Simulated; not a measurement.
# U4Pd12, a composed functional: a self-consistent calculation at fixed positions

Program: an electronic-structure code (development build), plane waves with its own PAW datasets. The cell matches entry 2310208 of the Crystallography Open Database, at 1.007 times its volume per atom.

## Input

Lengths are in Å, energies in eV and positions fractional. Keys for the starting density, mixing and convergence are left out.

```yaml
crystal:
  lattice:
    - [5.78271507, 0.0, 0.0]
    - [-2.89135754, 5.0079776, 0.0]
    - [0.0, 0.0, 9.66291789]
  atoms:
    - { symbol: U, position: [0.3333, 0.6667, 0.25] }
    - { symbol: U, position: [0.6666, 0.3333, 0.75] }
    - { symbol: U, position: [0.0, 0.0, 0.0] }
    - { symbol: U, position: [0.0, 0.0, 0.5] }
    - { symbol: Pd, position: [0.5, 0.0, 0.0] }
    - { symbol: Pd, position: [0.5, 0.5, 0.5] }
    - { symbol: Pd, position: [0.0, 0.5, 0.0] }
    - { symbol: Pd, position: [0.5, 0.0, 0.5] }
    - { symbol: Pd, position: [0.5, 0.5, 0.0] }
    - { symbol: Pd, position: [0.0, 0.5, 0.5] }
    - { symbol: Pd, position: [0.833, 0.666, 0.25] }
    - { symbol: Pd, position: [0.167, 0.833, 0.75] }
    - { symbol: Pd, position: [0.334, 0.167, 0.25] }
    - { symbol: Pd, position: [0.167, 0.334, 0.75] }
    - { symbol: Pd, position: [0.833, 0.167, 0.25] }
    - { symbol: Pd, position: [0.666, 0.833, 0.75] }
kpoints:
  mp_grid: { grid: [4, 4, 2], shift: [0.0, 0.0, 0.0] }
magnetization:
  spin_polarized: false
scf:
  occupations: { method: fermi_dirac, width: 0.0398 }
  lower_state_search: "off"
hamiltonian:
  pseudopotentials: { kind: paw }
  xc:
    exchange: { pbe: { weight: 1.0, kappa: 0.486, mu: 0.2358 } }
    correlation: pbe
basis:
  ecutwfc: 420
```

## Result

- Free energy: -140094.6290 eV per cell, -8755.9143 eV per atom (its zero depends on the PAW datasets)
- Energy extrapolated to zero smearing: -140094.5112 eV per cell
- Valence electrons: 272
- k-points at the start of the run: 14
- Spin: not polarised

Electrons near each atom are the smooth valence density's integral over a sphere (radii in Å: U 1.40, Pd 1.40). The spheres may overlap, only waves up to 11 Å⁻¹ are summed, and the values aren't ionic charges.

| Atom | Electrons |
|---|---|
| U 1 | 11.00 |
| U 2 | 11.00 |
| U 3 | 10.99 |
| U 4 | 10.99 |
| Pd 5 | 17.41 |
| Pd 6 | 17.41 |
| Pd 7 | 17.41 |
| Pd 8 | 17.41 |
| Pd 9 | 17.41 |
| Pd 10 | 17.41 |
| Pd 11 | 17.40 |
| Pd 12 | 17.41 |
| Pd 13 | 17.41 |
| Pd 14 | 17.40 |
| Pd 15 | 17.41 |
| Pd 16 | 17.41 |

Long-wave Fourier components of the smooth valence density, as the integral over the cell of the density times exp(-iG·r), in electrons:

| h k l | d, Å | Re | Im |
|---|---|---|---|
| 1 -1 0 | 5.008 | -5.72 | 0.00 |
| 1 0 0 | 5.008 | -5.72 | 0.00 |
| 0 1 0 | 5.008 | -5.71 | 0.00 |
| 0 0 2 | 4.832 | -0.04 | 0.00 |
| 1 0 1 | 4.446 | 10.2 | 0.00 |
| 1 0 -1 | 4.446 | -10.2 | 0.00 |
| 1 -1 1 | 4.446 | -10.2 | 0.00 |
| 1 -1 -1 | 4.446 | 10.2 | 0.00 |
| 0 1 1 | 4.446 | -10.2 | 0.00 |
| 0 1 -1 | 4.446 | 10.2 | 0.00 |
| 1 0 2 | 3.477 | -18.4 | 0.00 |
| 1 0 -2 | 3.477 | -18.4 | 0.00 |
| 1 -1 2 | 3.477 | -18.4 | 0.00 |
| 1 -1 -2 | 3.477 | -18.4 | 0.00 |

This state isn't known to be the ground state.
